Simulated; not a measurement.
# Mn12Th, a composed functional: a self-consistent calculation at fixed positions

Program: an electronic-structure code (development build), plane waves with its own PAW datasets. The cell is strained, with displaced atoms. It was generated, and needn't be a real material.

## Input

Lengths are in Å, energies in eV and positions fractional. Keys for the starting density, mixing and convergence are left out.

```yaml
crystal:
  lattice:
    - [-0.123558, -0.037971, 4.984253]
    - [4.37302, -4.319831, 2.416568]
    - [4.539619, 4.362873, -2.634729]
  atoms:
    - { symbol: Mn, position: [0.513499, 0.761359, 0.783446] }
    - { symbol: Mn, position: [0.261497, 0.213624, 0.772305] }
    - { symbol: Mn, position: [0.477345, 0.223684, 0.218136] }
    - { symbol: Mn, position: [0.687785, 0.777333, 0.208357] }
    - { symbol: Th, position: [0.996966, 0.033328, 0.002004] }
    - { symbol: Mn, position: [0.505085, 0.012086, 0.502241] }
    - { symbol: Mn, position: [0.481333, 0.507537, 0.004322] }
    - { symbol: Mn, position: [0.977909, 0.021213, 0.500711] }
    - { symbol: Mn, position: [0.044992, 0.502365, 0.026828] }
    - { symbol: Mn, position: [0.996317, 0.37947, 0.37644] }
    - { symbol: Mn, position: [0.35274, 0.630272, 0.363962] }
    - { symbol: Mn, position: [0.976207, 0.631971, 0.655674] }
    - { symbol: Mn, position: [0.617654, 0.329771, 0.629965] }
kpoints:
  mp_grid: { grid: [4, 3, 3], shift: [0.5, 0.5, 0.0] }
magnetization:
  spin_polarized: false
scf:
  occupations: { method: fermi_dirac, width: 0.0198 }
  lower_state_search: "off"
hamiltonian:
  pseudopotentials: { kind: paw }
  xc: { exchange: rpw86, correlation: none }
basis:
  ecutwfc: 420
```

## Result

- Free energy: -59875.6612 eV per cell, -4605.8201 eV per atom (its zero depends on the PAW datasets)
- Energy extrapolated to zero smearing: -59875.6458 eV per cell
- Valence electrons: 192
- k-points at the start of the run: 18
- Spin: not polarised

Electrons near each atom are the smooth valence density's integral over a sphere (radii in Å: Mn 1.40, Th 1.40). The spheres may overlap, only waves up to 11 Å⁻¹ are summed, and the values aren't ionic charges.

| Atom | Electrons |
|---|---|
| Mn 1 | 14.53 |
| Mn 2 | 14.69 |
| Mn 3 | 14.84 |
| Mn 4 | 14.58 |
| Th 5 | 8.59 |
| Mn 6 | 14.81 |
| Mn 7 | 14.85 |
| Mn 8 | 14.75 |
| Mn 9 | 14.92 |
| Mn 10 | 14.54 |
| Mn 11 | 14.47 |
| Mn 12 | 14.49 |
| Mn 13 | 14.64 |

Long-wave Fourier components of the smooth valence density, as its integral over the cell times exp(-iG·r), in electrons:

| h k l | d, Å | Re | Im |
|---|---|---|---|
| 0 0 1 | 6.231 | -15.8 | -0.80 |
| 0 1 0 | 6.174 | -17.7 | -4.88 |
| 0 1 1 | 4.452 | -19.6 | 9.71 |
| 1 0 -1 | 4.440 | -9.69 | -8.49 |
| 1 1 -1 | 4.343 | -12.3 | -1.41 |
| 0 1 -1 | 4.322 | -21.4 | 2.48 |
| 1 0 0 | 4.287 | -16.1 | -3.71 |
| 1 1 0 | 4.258 | -17.3 | 3.99 |
| 1 0 -2 | 3.185 | 1.81 | -1.08 |
| 1 -1 -1 | 3.148 | 4.38 | 1.08 |
| 1 1 -2 | 3.125 | 4.94 | -1.34 |
| 0 0 2 | 3.115 | 1.13 | -6.15 |
| 0 2 0 | 3.087 | -1.26 | -12.1 |
| 1 -1 0 | 3.069 | 4.58 | 8.79 |

This state isn't known to be the ground state.
